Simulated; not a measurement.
# F6Na2Fe2, a composed functional: a self-consistent calculation at fixed positions

Program: an electronic-structure code (development build), plane waves with its own PAW datasets. The cell is a known structure type with other elements put in, at an estimated volume. It was generated, and needn't be a real material.

## Input

Lengths are in Å, energies in eV and positions fractional. Keys for the starting density, mixing and convergence are left out.

```yaml
crystal:
  lattice:
    - [3.063398, 0.0, 0.0]
    - [1.531699, -5.091035, 0.0]
    - [0.0, 0.0, -7.492754]
  atoms:
    - { symbol: F, position: [0.9251, 0.1498, 0.75] }
    - { symbol: F, position: [0.0749, 0.8502, 0.25] }
    - { symbol: F, position: [0.6245, 0.751, 0.9431] }
    - { symbol: F, position: [0.3755, 0.249, 0.4431] }
    - { symbol: F, position: [0.3755, 0.249, 0.0569] }
    - { symbol: F, position: [0.6245, 0.751, 0.5569] }
    - { symbol: Na, position: [0.2558, 0.4884, 0.75] }
    - { symbol: Na, position: [0.7442, 0.5116, 0.25] }
    - { symbol: Fe, position: [0.0, 0.0, 0.0] }
    - { symbol: Fe, position: [0.0, 0.0, 0.5] }
kpoints:
  mp_grid: { grid: [6, 4, 3], shift: [0.0, 0.5, 0.5] }
magnetization:
  spin_polarized: false
scf:
  occupations: { method: gaussian, width: 0.2339 }
  lower_state_search: "off"
hamiltonian:
  pseudopotentials: { kind: paw }
  xc: { exchange: rpw86, correlation: lda }
basis:
  ecutwfc: 420
```

## Result

- Free energy: -17034.4877 eV per cell, -1703.4488 eV per atom (its zero depends on the PAW datasets)
- Energy extrapolated to zero smearing: -17034.4874 eV per cell
- Valence electrons: 92
- k-points at the start of the run: 24
- Spin: not polarised

Electrons near each atom are the smooth valence density's integral over a sphere (radii in Å: F 0.96, Na 1.40, Fe 1.40). The spheres may overlap, only waves up to 11 Å⁻¹ are summed, and the values aren't ionic charges.

| Atom | Electrons |
|---|---|
| F 1 | 6.74 |
| F 2 | 6.74 |
| F 3 | 6.73 |
| F 4 | 6.73 |
| F 5 | 6.73 |
| F 6 | 6.73 |
| Na 7 | 8.31 |
| Na 8 | 8.31 |
| Fe 9 | 15.78 |
| Fe 10 | 15.78 |

Long-wave Fourier components of the smooth valence density, as its integral over the cell times exp(-iG·r), in electrons:

| h k l | d, Å | Re | Im |
|---|---|---|---|
| 0 1 0 | 5.091 | 20.0 | 0.00 |
| 0 1 1 | 4.211 | 2.47 | 0.00 |
| 0 1 -1 | 4.211 | -2.47 | 0.00 |
| 0 0 2 | 3.746 | 16.9 | 0.00 |
| 0 1 2 | 3.017 | 29.7 | 0.00 |
| 0 1 -2 | 3.017 | 29.7 | 0.00 |
| 1 0 0 | 2.933 | 16.2 | 0.00 |
| 1 1 0 | 2.933 | 16.2 | 0.00 |
| 1 0 1 | 2.732 | 2.91 | 0.00 |
| 1 0 -1 | 2.732 | -2.91 | 0.00 |
| 1 1 1 | 2.732 | -2.91 | 0.00 |
| 1 1 -1 | 2.732 | 2.91 | 0.00 |
| 0 2 0 | 2.546 | 9.86 | 0.00 |
| 0 2 1 | 2.410 | 7.21 | 0.00 |

This state isn't known to be the ground state.
